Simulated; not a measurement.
# Rh3LaB2, PBE: a self-consistent calculation at fixed positions

Program: an electronic-structure code (development build), plane waves with its own PAW datasets. The cell matches entry 1510739 of the Crystallography Open Database, at 1.024 times its volume per atom.

## Input

Lengths are in Å, energies in eV and positions fractional. Keys for the starting density, mixing and convergence are left out.

```yaml
crystal:
  lattice:
    - [5.52575, 0.0, 0.0]
    - [-2.762875, 4.785442, 0.0]
    - [0.0, 0.0, 3.16549]
  atoms:
    - { symbol: Rh, position: [0.5, 0.0, 0.5] }
    - { symbol: Rh, position: [0.5, 0.5, 0.5] }
    - { symbol: Rh, position: [0.0, 0.5, 0.5] }
    - { symbol: La, position: [0.0, 0.0, 0.0] }
    - { symbol: B, position: [0.3333, 0.6667, 0.0] }
    - { symbol: B, position: [0.6666, 0.3333, 0.0] }
kpoints:
  mp_grid: { grid: [4, 4, 6], shift: [0.0, 0.0, 0.0] }
magnetization:
  spin_polarized: false
scf:
  occupations: { method: fermi_dirac }
  lower_state_search: "off"
hamiltonian:
  pseudopotentials: { kind: paw }
  xc: pbe
basis:
  ecutwfc: 420
```

## Result

- Free energy: -25774.6522 eV per cell, -4295.7754 eV per atom (its zero depends on the PAW datasets)
- Energy extrapolated to zero smearing: -25774.6035 eV per cell
- Valence electrons: 68
- k-points at the start of the run: 28
- Spin: not polarised

Electrons near each atom are the smooth valence density's integral over a sphere (radii in Å: Rh 1.40, La 1.40, B 1.15). The spheres may overlap, only waves up to 11 Å⁻¹ are summed, and the values aren't ionic charges.

| Atom | Electrons |
|---|---|
| Rh 1 | 16.54 |
| Rh 2 | 16.54 |
| Rh 3 | 16.54 |
| La 4 | 8.34 |
| B 5 | 2.89 |
| B 6 | 2.89 |

Long-wave Fourier components of the smooth valence density, as its integral over the cell times exp(-iG·r), in electrons:

| h k l | d, Å | Re | Im |
|---|---|---|---|
| 0 1 0 | 4.785 | -9.10 | 0.00 |
| 1 0 0 | 4.785 | -9.10 | 0.00 |
| 1 -1 0 | 4.785 | -9.10 | 0.00 |
| 0 0 1 | 3.166 | -26.1 | 0.00 |
| 1 1 0 | 2.763 | -4.38 | 0.00 |
| 1 -2 0 | 2.763 | -4.38 | 0.00 |
| 2 -1 0 | 2.763 | -4.38 | 0.00 |
| 0 1 1 | 2.640 | 11.5 | 0.00 |
| 0 1 -1 | 2.640 | 11.5 | 0.00 |
| 1 0 1 | 2.640 | 11.5 | 0.00 |
| 1 0 -1 | 2.640 | 11.5 | 0.00 |
| 1 -1 1 | 2.640 | 11.5 | 0.00 |
| 1 -1 -1 | 2.640 | 11.5 | 0.00 |
| 0 2 0 | 2.393 | 27.1 | 0.00 |

This state isn't known to be the ground state.
